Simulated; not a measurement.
# Os2, a composed functional: a self-consistent calculation at fixed positions

Program: an electronic-structure code (development build), plane waves with its own PAW datasets. The cell matches entry 8104267 of the Crystallography Open Database, at 1.044 times its volume per atom.

## Input

Lengths are in Å, energies in eV and positions fractional. Keys for the starting density, mixing and convergence are left out.

```yaml
crystal:
  lattice:
    - [2.7693583, 0.0, 0.0]
    - [-1.38467915, 2.39833855, 0.0]
    - [0.0, 0.0, 4.37286322]
  atoms:
    - { symbol: Os, position: [0.3333, 0.6667, 0.25] }
    - { symbol: Os, position: [0.6666, 0.3333, 0.75] }
kpoints:
  mp_grid: { grid: [7, 7, 4], shift: [0.0, 0.0, 0.0] }
magnetization:
  spin_polarized: false
scf:
  occupations: { method: fermi_dirac, width: 0.0735 }
  lower_state_search: "off"
hamiltonian:
  pseudopotentials: { kind: paw }
  xc:
    exchange: { pbe: { weight: 1.0, kappa: 1.263, mu: 0.2321 } }
    correlation: pbe
basis:
  ecutwfc: 420
```

## Result

- Free energy: -22827.9111 eV per cell, -11413.9555 eV per atom (its zero depends on the PAW datasets)
- Energy extrapolated to zero smearing: -22827.8911 eV per cell
- Valence electrons: 32
- k-points at the start of the run: 48
- Spin: not polarised

Electrons near each atom are the smooth valence density's integral over a sphere (radii in Å: Os 1.40). The spheres may overlap, only waves up to 11 Å⁻¹ are summed, and the values aren't ionic charges.

| Atom | Electrons |
|---|---|
| Os 1 | 15.07 |
| Os 2 | 15.07 |

Long-wave Fourier components of the smooth valence density, as its integral over the cell times exp(-iG·r), in electrons:

| h k l | d, Å | Re | Im |
|---|---|---|---|
| 0 1 0 | 2.398 | -6.82 | 0.00 |
| 1 0 0 | 2.398 | -6.83 | 0.00 |
| 1 -1 0 | 2.398 | -6.83 | 0.00 |
| 0 0 2 | 2.186 | -11.8 | 0.00 |
| 0 1 1 | 2.103 | 9.58 | 0.00 |
| 0 1 -1 | 2.103 | -9.58 | 0.00 |
| 1 0 1 | 2.103 | -9.58 | 0.00 |
| 1 0 -1 | 2.103 | 9.58 | 0.00 |
| 1 -1 1 | 2.103 | 9.58 | 0.00 |
| 1 -1 -1 | 2.103 | -9.58 | 0.00 |
| 0 1 2 | 1.616 | 3.16 | 0.00 |
| 0 1 -2 | 1.616 | 3.16 | 0.00 |
| 1 0 2 | 1.616 | 3.17 | 0.00 |
| 1 0 -2 | 1.616 | 3.17 | 0.00 |

This state isn't known to be the ground state.
